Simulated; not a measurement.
# Cl4Li4PbSiAu4, PBE: a self-consistent calculation at fixed positions

Program: an electronic-structure code (development build), plane waves with its own PAW datasets. The cell is a stack of two films. It was generated, and needn't be a real material.

## Input

Lengths are in Å, energies in eV and positions fractional. Keys for the starting density, mixing and convergence are left out.

```yaml
crystal:
  lattice:
    - [6.36895, -0.145996, -0.062865]
    - [-0.612562, 6.005167, -0.045113]
    - [-0.081592, -0.070041, 8.553666]
  atoms:
    - { symbol: Cl, position: [0.317539, 0.893127, 0.372019] }
    - { symbol: Cl, position: [0.615907, 0.23843, 0.191642] }
    - { symbol: Cl, position: [0.816316, 0.753989, 0.374824] }
    - { symbol: Cl, position: [0.14961, 0.403519, 0.185482] }
    - { symbol: Li, position: [0.825072, 0.537053, 0.055911] }
    - { symbol: Li, position: [0.333037, 0.066022, 0.061914] }
    - { symbol: Li, position: [0.585158, 0.422734, 0.632917] }
    - { symbol: Li, position: [0.084621, 0.965893, 0.610438] }
    - { symbol: Pb, position: [0.072194, 0.490409, 0.84841] }
    - { symbol: Si, position: [0.582143, 0.974406, 0.854662] }
    - { symbol: Au, position: [0.246493, 0.600002, 0.569563] }
    - { symbol: Au, position: [0.22924, 0.967859, 0.843435] }
    - { symbol: Au, position: [0.750586, 0.098681, 0.682824] }
    - { symbol: Au, position: [0.609206, 0.599514, 0.84753] }
kpoints:
  mp_grid: { grid: [3, 3, 2], shift: [0.0, 0.5, 0.5] }
magnetization:
  spin_polarized: false
scf:
  occupations: { method: fermi_dirac }
  lower_state_search: "off"
hamiltonian:
  pseudopotentials: { kind: paw }
  xc: pbe
basis:
  ecutwfc: 420
```

## Result

- Free energy: -70277.5608 eV per cell, -5019.8258 eV per atom (its zero depends on the PAW datasets)
- Energy extrapolated to zero smearing: -70277.4766 eV per cell
- Valence electrons: 134
- k-points at the start of the run: 9
- Spin: not polarised

Electrons near each atom are the smooth valence density's integral over a sphere (radii in Å: Cl 1.28, Li 1.40, Pb 1.40, Si 1.40, Au 1.40). The spheres may overlap, only waves up to 11 Å⁻¹ are summed, and the values aren't ionic charges.

| Atom | Electrons |
|---|---|
| Cl 1 | 6.15 |
| Cl 2 | 6.16 |
| Cl 3 | 6.08 |
| Cl 4 | 6.12 |
| Li 5 | 3.04 |
| Li 6 | 3.66 |
| Li 7 | 3.35 |
| Li 8 | 3.18 |
| Pb 9 | 12.01 |
| Si 10 | 4.73 |
| Au 11 | 17.77 |
| Au 12 | 18.07 |
| Au 13 | 18.13 |
| Au 14 | 17.98 |

Long-wave Fourier components of the smooth valence density, as its integral over the cell times exp(-iG·r), in electrons:

| h k l | d, Å | Re | Im |
|---|---|---|---|
| 0 0 1 | 8.552 | 3.04 | 46.4 |
| 1 0 0 | 6.320 | -3.50 | -10.5 |
| 0 1 0 | 5.989 | -5.48 | 12.2 |
| 1 0 -1 | 5.135 | -1.68 | 3.77 |
| 1 0 1 | 5.032 | -3.17 | 1.43 |
| 0 1 -1 | 4.946 | 4.42 | -9.75 |
| 0 1 1 | 4.866 | -9.41 | -5.09 |
| 1 -1 0 | 4.646 | -16.4 | 4.27 |
| 0 0 2 | 4.276 | -19.2 | 12.4 |
| 1 1 0 | 4.100 | 10.4 | -0.52 |
| 1 -1 -1 | 4.086 | 17.5 | -15.2 |
| 1 -1 1 | 4.078 | 0.56 | -21.3 |
| 1 1 -1 | 3.734 | -21.7 | -42.1 |
| 1 1 1 | 3.661 | -9.71 | -9.24 |

This state isn't known to be the ground state.
